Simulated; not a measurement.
# Fe2O4H2, LDA: a self-consistent calculation at fixed positions

Program: an electronic-structure code (development build), plane waves with its own PAW datasets. The cell matches entry 9017382 of the Crystallography Open Database, at 0.982 times its volume per atom.

## Input

Lengths are in Å, energies in eV and positions fractional. Keys for the starting density, mixing and convergence are left out.

```yaml
crystal:
  lattice:
    - [1.52585793, 6.22768725, 0.0]
    - [1.52585793, -6.22768725, 0.0]
    - [0.0, 0.0, -3.85291553]
  atoms:
    - { symbol: Fe, position: [0.686, 0.314, 0.75], spin: 4, spin_axis: [-0.92132, -0.2716, -0.27822] }
    - { symbol: Fe, position: [0.314, 0.686, 0.25], spin: 4, spin_axis: [0.63636, 0.45533, 0.62267] }
    - { symbol: O, position: [0.2852, 0.7148, 0.7074] }
    - { symbol: O, position: [0.7148, 0.2852, 0.2074] }
    - { symbol: O, position: [0.0738, 0.9262, 0.7098] }
    - { symbol: O, position: [0.9262, 0.0738, 0.2098] }
    - { symbol: H, position: [0.0186, 0.9814, 0.615] }
    - { symbol: H, position: [0.9814, 0.0186, 0.115] }
kpoints:
  mp_grid: { grid: [6, 6, 5], shift: [0.5, 0.5, 0.5] }
magnetization:
  noncollinear: true
  spin_orbit: false
scf:
  occupations: { method: gaussian, width: 0.1301 }
hamiltonian:
  pseudopotentials: { kind: paw }
  xc: lda
basis:
  ecutwfc: 420
```

## Result

- Free energy: -11086.8793 eV per cell, -1385.8599 eV per atom (its zero depends on the PAW datasets)
- Energy extrapolated to zero smearing: -11086.8566 eV per cell
- Valence electrons: 58
- k-points at the start of the run: 36
- Spin: spinor wavefunctions
- Total spin moment of the cell: about (0.0, 0.0, 0.0) μB

Electrons near each atom are the smooth valence density's integral over a sphere (radii in Å: Fe 1.40, O 0.95, H 0.66). The spheres may overlap, only waves up to 11 Å⁻¹ are summed, and the values aren't ionic charges. The spin moments are the program's own, under a smooth weight round each atom that overlaps its neighbours', so an atom can show some of a neighbour's spin and they needn't add up to the total.

| Atom | Electrons | Spin moment (x, y, z), μB |
|---|---|---|
| Fe 1 | 16.28 | -2.44, -1.14, -1.41 |
| Fe 2 | 16.28 | 2.44, 1.14, 1.41 |
| O 3 | 5.72 | 0.06, 0.03, 0.04 |
| O 4 | 5.72 | -0.06, -0.03, -0.04 |
| O 5 | 5.99 | -0.26, -0.12, -0.15 |
| O 6 | 5.99 | 0.26, 0.12, 0.15 |
| H 7 | 1.69 | -0.10, -0.05, -0.06 |
| H 8 | 1.69 | 0.10, 0.05, 0.06 |

Long-wave Fourier components of the smooth valence density, as the integral over the cell of the density times exp(-iG·r), in electrons:

| h k l | d, Å | Re | Im |
|---|---|---|---|
| 1 -1 0 | 6.228 | -21.7 | 0.00 |
| 1 -1 1 | 3.276 | 20.6 | 1.04 |
| 1 -1 -1 | 3.276 | -20.6 | 1.04 |
| 2 -2 0 | 3.114 | 3.23 | 0.00 |
| 0 1 0 | 2.964 | -1.61 | 0.00 |
| 1 0 0 | 2.964 | -1.61 | 0.00 |
| 1 -2 0 | 2.459 | 25.4 | 0.00 |
| 2 -1 0 | 2.459 | 25.4 | 0.00 |
| 2 -2 1 | 2.422 | -6.69 | 3.68 |
| 2 -2 -1 | 2.422 | 6.69 | 3.68 |
| 0 1 1 | 2.349 | 7.61 | -2.83 |
| 0 1 -1 | 2.349 | -7.61 | -2.83 |
| 1 0 1 | 2.349 | -7.61 | 2.83 |
| 1 0 -1 | 2.349 | 7.61 | 2.83 |

This state isn't known to be the ground state.
